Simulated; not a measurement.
# ISr2N, HSE06: a self-consistent calculation at fixed positions

Program: an electronic-structure code (development build), plane waves with its own PAW datasets. The cell is strained, with displaced atoms. It was generated, and needn't be a real material.

## Input

Lengths are in Å, energies in eV and positions fractional. Keys for the starting density, mixing and convergence are left out.

```yaml
crystal:
  lattice:
    - [3.885519, -0.020163, 0.043714]
    - [-1.960221, 3.41551, -0.051458]
    - [0.095523, -2.335872, 7.393339]
  atoms:
    - { symbol: I, position: [0.079996, 0.052381, 0.002848] }
    - { symbol: Sr, position: [0.191279, 0.435054, 0.697256] }
    - { symbol: Sr, position: [0.737552, 0.499861, 0.329499] }
    - { symbol: "N", position: [0.528926, 0.060784, 0.483384] }
kpoints:
  mp_grid: { grid: [3, 3, 1], shift: [0, 0, 0] }
magnetization:
  spin_polarized: false
scf:
  occupations: { method: fermi_dirac }
hamiltonian:
  pseudopotentials: { kind: paw }
  xc: hse06
basis:
  ecutwfc: 420
```

## Result

The hybrid ran on the mesh above. Its free energy and density were then corrected to a 5×6×3 mesh, by adding the change that a PBE run showed between the two meshes.

- Free energy: -14998.5685 eV per cell, -3749.6421 eV per atom (its zero depends on the PAW datasets)
- Valence electrons: 42
- k-points at the start of the run: 5
- Spin: not polarised

Electrons near each atom are the smooth valence density's integral over a sphere (radii in Å: I 1.40, Sr 1.40, N 1.02). The spheres may overlap, only waves up to 11 Å⁻¹ are summed, and the values aren't ionic charges.

| Atom | Electrons |
|---|---|
| I 1 | 15.28 |
| Sr 2 | 8.13 |
| Sr 3 | 8.28 |
| N 4 | 4.74 |

Long-wave Fourier components of the smooth valence density, as its integral over the cell times exp(-iG·r), in electrons:

| h k l | d, Å | Re | Im |
|---|---|---|---|
| 0 0 1 | 7.371 | 3.61 | -0.25 |
| 0 0 2 | 3.686 | 8.34 | 1.78 |
| 0 1 -1 | 3.374 | 9.19 | -0.94 |
| 1 -1 0 | 3.336 | 7.63 | -2.74 |
| 1 0 0 | 3.327 | 7.26 | -4.25 |
| 1 -1 1 | 3.266 | 4.76 | -0.30 |
| 0 1 0 | 3.238 | 4.02 | -6.93 |
| 1 0 -1 | 3.205 | 3.85 | -9.03 |
| 0 1 -2 | 2.922 | 19.3 | -2.23 |
| 1 0 1 | 2.885 | 19.5 | -4.15 |
| 1 -1 -1 | 2.853 | 20.8 | -0.34 |
| 1 -1 2 | 2.728 | 11.8 | -3.99 |
| 0 1 1 | 2.676 | 10.2 | -1.66 |
| 1 0 -2 | 2.662 | 9.85 | -1.04 |

This state isn't known to be the ground state.
